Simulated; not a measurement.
# N8C4Pb4, PBE: a self-consistent calculation at fixed positions

Program: an electronic-structure code (development build), plane waves with its own PAW datasets. The cell is a slab in vacuum. It was generated, and needn't be a real material.

## Input

Lengths are in Å, energies in eV and positions fractional. Keys for the starting density, mixing and convergence are left out.

```yaml
crystal:
  lattice:
    - [3.922941, 0.0, 0.0]
    - [0.096972, 5.607337, 0.0]
    - [0.0, 0.0, 21.187987]
  atoms:
    - { symbol: "N", position: [0.49708, 0.422688, 0.367853] }
    - { symbol: "N", position: [0.000381, 0.571995, 0.203817] }
    - { symbol: "N", position: [0.984325, 0.072975, 0.081114] }
    - { symbol: "N", position: [0.507671, 0.908403, 0.489194] }
    - { symbol: C, position: [0.488147, 0.615595, 0.342296] }
    - { symbol: C, position: [0.986721, 0.371596, 0.226989] }
    - { symbol: C, position: [0.966728, 0.883824, 0.058532] }
    - { symbol: C, position: [0.500012, 0.104234, 0.514216] }
    - { symbol: Pb, position: [0.026633, 0.09867, 0.365129] }
    - { symbol: Pb, position: [0.522054, 0.889482, 0.206534] }
    - { symbol: Pb, position: [0.510877, 0.387197, 0.07787] }
    - { symbol: Pb, position: [0.024912, 0.591277, 0.493999] }
    - { symbol: "N", position: [0.464533, 0.826578, 0.3206] }
    - { symbol: "N", position: [0.971706, 0.161014, 0.253009] }
    - { symbol: "N", position: [0.946809, 0.668815, 0.031251] }
    - { symbol: "N", position: [0.495165, 0.316992, 0.536483] }
kpoints:
  mp_grid: { grid: [5, 3, 1], shift: [0.0, 0.5, 0.0] }
magnetization:
  spin_polarized: false
scf:
  occupations: { method: fermi_dirac }
  lower_state_search: "off"
hamiltonian:
  pseudopotentials: { kind: paw }
  xc: pbe
basis:
  ecutwfc: 420
```

## Result

- Free energy: -51696.9478 eV per cell, -3231.0592 eV per atom (its zero depends on the PAW datasets)
- Energy extrapolated to zero smearing: -51696.9468 eV per cell
- Valence electrons: 112
- k-points at the start of the run: 8
- Spin: not polarised

Electrons near each atom are the smooth valence density's integral over a sphere (radii in Å: N 1.02, C 1.06, Pb 1.40). The spheres may overlap, only waves up to 11 Å⁻¹ are summed, and the values aren't ionic charges.

| Atom | Electrons |
|---|---|
| N 1 | 5.28 |
| N 2 | 5.23 |
| N 3 | 5.39 |
| N 4 | 5.26 |
| C 5 | 5.16 |
| C 6 | 4.99 |
| C 7 | 5.12 |
| C 8 | 5.09 |
| Pb 9 | 11.82 |
| Pb 10 | 11.81 |
| Pb 11 | 11.75 |
| Pb 12 | 11.75 |
| N 13 | 5.22 |
| N 14 | 5.15 |
| N 15 | 4.98 |
| N 16 | 5.11 |

Long-wave Fourier components of the smooth valence density, as the integral over the cell of the density times exp(-iG·r), in electrons:

| h k l | d, Å | Re | Im |
|---|---|---|---|
| 0 0 1 | 21.188 | -13.6 | -59.2 |
| 0 0 2 | 10.594 | 12.8 | -5.85 |
| 0 0 3 | 7.063 | -8.57 | -10.8 |
| 0 1 0 | 5.607 | 0.41 | -0.20 |
| 0 1 1 | 5.421 | -0.81 | -6.22 |
| 0 1 -1 | 5.421 | -1.53 | 7.37 |
| 0 0 4 | 5.297 | 14.1 | -17.3 |
| 0 1 2 | 4.956 | -12.4 | 4.66 |
| 0 1 -2 | 4.956 | -12.0 | -6.52 |
| 0 1 3 | 4.391 | -1.29 | -1.49 |
| 0 1 -3 | 4.391 | 9.88 | -10.2 |
| 0 0 5 | 4.238 | -9.48 | -4.32 |
| 1 0 0 | 3.922 | -0.43 | 1.07 |
| 1 0 1 | 3.857 | 3.31 | 5.55 |

This state isn't known to be the ground state.
